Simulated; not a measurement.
# Os2As4, r2SCAN: a self-consistent calculation at fixed positions

Program: an electronic-structure code (development build), plane waves with its own PAW datasets. The cell is strained, with displaced atoms. It was generated, and needn't be a real material.

## Input

Lengths are in Å, energies in eV and positions fractional. Keys for the starting density, mixing and convergence are left out.

```yaml
crystal:
  lattice:
    - [5.222173, 0.098733, -0.223886]
    - [0.112937, 6.127324, 0.109611]
    - [-0.124642, 0.053348, 2.931777]
  atoms:
    - { symbol: Os, position: [0.032, 0.04014, 0.982983] }
    - { symbol: Os, position: [0.4836, 0.498741, 0.456194] }
    - { symbol: As, position: [0.202583, 0.344375, 0.024744] }
    - { symbol: As, position: [0.861898, 0.620316, 0.999788] }
    - { symbol: As, position: [0.680406, 0.101235, 0.46966] }
    - { symbol: As, position: [0.330772, 0.887465, 0.56291] }
kpoints:
  mp_grid: { grid: [4, 3, 6], shift: [0.5, 0.0, 0.0] }
magnetization:
  spin_polarized: false
scf:
  occupations: { method: fermi_dirac }
  lower_state_search: "off"
hamiltonian:
  pseudopotentials: { kind: paw }
  xc: r2scan
basis:
  ecutwfc: 500
```

## Result

- Free energy: -42251.2398 eV per cell, -7041.8733 eV per atom (its zero depends on the PAW datasets)
- Energy extrapolated to zero smearing: -42251.2331 eV per cell
- Valence electrons: 92
- k-points at the start of the run: 36
- Spin: not polarised

Electrons near each atom are the smooth valence density's integral over a sphere (radii in Å: Os 1.40, As 1.40). The spheres may overlap, only waves up to 11 Å⁻¹ are summed, and the values aren't ionic charges.

| Atom | Electrons |
|---|---|
| Os 1 | 15.81 |
| Os 2 | 15.35 |
| As 3 | 15.41 |
| As 4 | 14.23 |
| As 5 | 14.65 |
| As 6 | 14.79 |

Long-wave Fourier components of the smooth valence density, as the integral over the cell of the density times exp(-iG·r), in electrons:

| h k l | d, Å | Re | Im |
|---|---|---|---|
| 0 1 0 | 6.121 | 3.20 | -4.76 |
| 1 0 0 | 5.205 | 0.20 | -6.06 |
| 1 1 0 | 4.045 | 3.70 | -1.68 |
| 1 -1 0 | 3.890 | 9.45 | 0.58 |
| 0 2 0 | 3.060 | 18.7 | -4.74 |
| 0 0 1 | 2.922 | 1.13 | -1.07 |
| 1 2 0 | 2.685 | 26.9 | -5.50 |
| 0 1 1 | 2.677 | -14.5 | 1.83 |
| 1 0 -1 | 2.647 | 28.9 | -4.89 |
| 2 0 0 | 2.603 | -4.97 | 3.15 |
| 0 1 -1 | 2.598 | -5.93 | -8.25 |
| 1 -2 0 | 2.594 | -33.2 | 10.5 |
| 1 0 1 | 2.459 | 32.8 | -1.59 |
| 1 -1 -1 | 2.443 | 17.9 | 0.17 |

This state isn't known to be the ground state.
